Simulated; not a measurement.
# Ni4Ti2Sn2SbTm, PBEsol +U: a self-consistent calculation at fixed positions

Program: an electronic-structure code (development build), plane waves with its own PAW datasets. The cell is a stack of two films. It was generated, and needn't be a real material.

## Input

Lengths are in Å, energies in eV and positions fractional. Keys for the starting density, mixing and convergence are left out.

```yaml
crystal:
  lattice:
    - [4.386099, 0.022661, -0.000401]
    - [2.173424, -3.781365, -0.009059]
    - [-0.001063, 0.027138, 11.643031]
  atoms:
    - { symbol: Ni, position: [0.43301, 0.568576, 0.188334], spin: 2.0 }
    - { symbol: Ni, position: [0.703153, 0.891257, 0.498899], spin: -2.0 }
    - { symbol: Ni, position: [0.712315, 0.909874, 0.040181], spin: 2.0 }
    - { symbol: Ni, position: [0.080326, 0.212901, 0.348489], spin: -2.0 }
    - { symbol: Ti, position: [0.742964, 0.888467, 0.272669], spin: 1.0 }
    - { symbol: Ti, position: [0.060413, 0.212555, 0.585589], spin: -1.0 }
    - { symbol: Sn, position: [0.078529, 0.209598, 0.113384], spin: 0.0 }
    - { symbol: Sn, position: [0.414889, 0.542068, 0.429525], spin: 0.0 }
    - { symbol: Sb, position: [0.566137, 0.302017, 0.745823], spin: 0.0 }
    - { symbol: Tm, position: [0.26776, 0.970916, 0.894279], spin: 2.0 }
kpoints:
  mp_grid: { grid: [5, 5, 2], shift: [0.5, 0.0, 0.0] }
magnetization:
  spin_polarized: true
scf:
  occupations: { method: gaussian, width: 0.037 }
hamiltonian:
  pseudopotentials: { kind: paw }
  xc: pbesol
  hubbard:
    projectors: all-electron-ortho-atomic
    sites:
      - { species: Ni, l: d, u_eff: 1.49 }
      - { species: Ti, l: d, u_eff: 4.53 }
      - { species: Tm, l: f, u_eff: 2.4 }
basis:
  ecutwfc: 420
```

## Result

- Free energy: -59262.0870 eV per cell, -5926.2087 eV per atom (its zero depends on the PAW datasets)
- Energy extrapolated to zero smearing: -59262.0847 eV per cell
- Valence electrons: 162
- k-points at the start of the run: 26
- Spin: collinear
- Total spin moment of the cell: about 0.8 μB

Electrons near each atom are the smooth valence density's integral over a sphere (radii in Å: Ni 1.38, Ti 1.40, Sn 1.40, Sb 1.40, Tm 1.40). The spheres may overlap, only waves up to 11 Å⁻¹ are summed, and the values aren't ionic charges. The spin moments are the program's own, from other spheres that don't overlap.

| Atom | Electrons | Spin moment, μB |
|---|---|---|
| Ni 1 | 17.66 | -0.13 |
| Ni 2 | 17.72 | -0.01 |
| Ni 3 | 17.65 | -0.03 |
| Ni 4 | 17.74 | -0.09 |
| Ti 5 | 10.78 | 1.21 |
| Ti 6 | 10.64 | -1.45 |
| Sn 7 | 12.51 | -0.02 |
| Sn 8 | 12.44 | -0.01 |
| Sb 9 | 13.24 | 0.05 |
| Tm 10 | 21.01 | 1.36 |

Long-wave Fourier components of the smooth valence density, as its integral over the cell times exp(-iG·r), in electrons:

| h k l | d, Å | Re | Im |
|---|---|---|---|
| 0 0 1 | 11.643 | -0.45 | -27.1 |
| 0 0 2 | 5.822 | 10.2 | 6.65 |
| 0 0 3 | 3.881 | -13.7 | -4.95 |
| 1 0 0 | 3.814 | -12.5 | -1.94 |
| 0 1 0 | 3.792 | 29.7 | -7.26 |
| 1 1 0 | 3.780 | -3.83 | -14.6 |
| 1 0 1 | 3.627 | -2.42 | -15.0 |
| 1 0 -1 | 3.622 | -9.39 | -4.30 |
| 0 1 -1 | 3.611 | 6.25 | -2.02 |
| 0 1 1 | 3.601 | 22.8 | 19.5 |
| 1 1 -1 | 3.598 | 3.36 | -9.41 |
| 1 1 1 | 3.593 | 1.79 | -4.49 |
| 1 0 2 | 3.193 | 25.9 | 13.4 |
| 1 0 -2 | 3.187 | -13.2 | 10.7 |

This state isn't known to be the ground state. An open f shell has many self-consistent states, and a run often ends in a higher one.
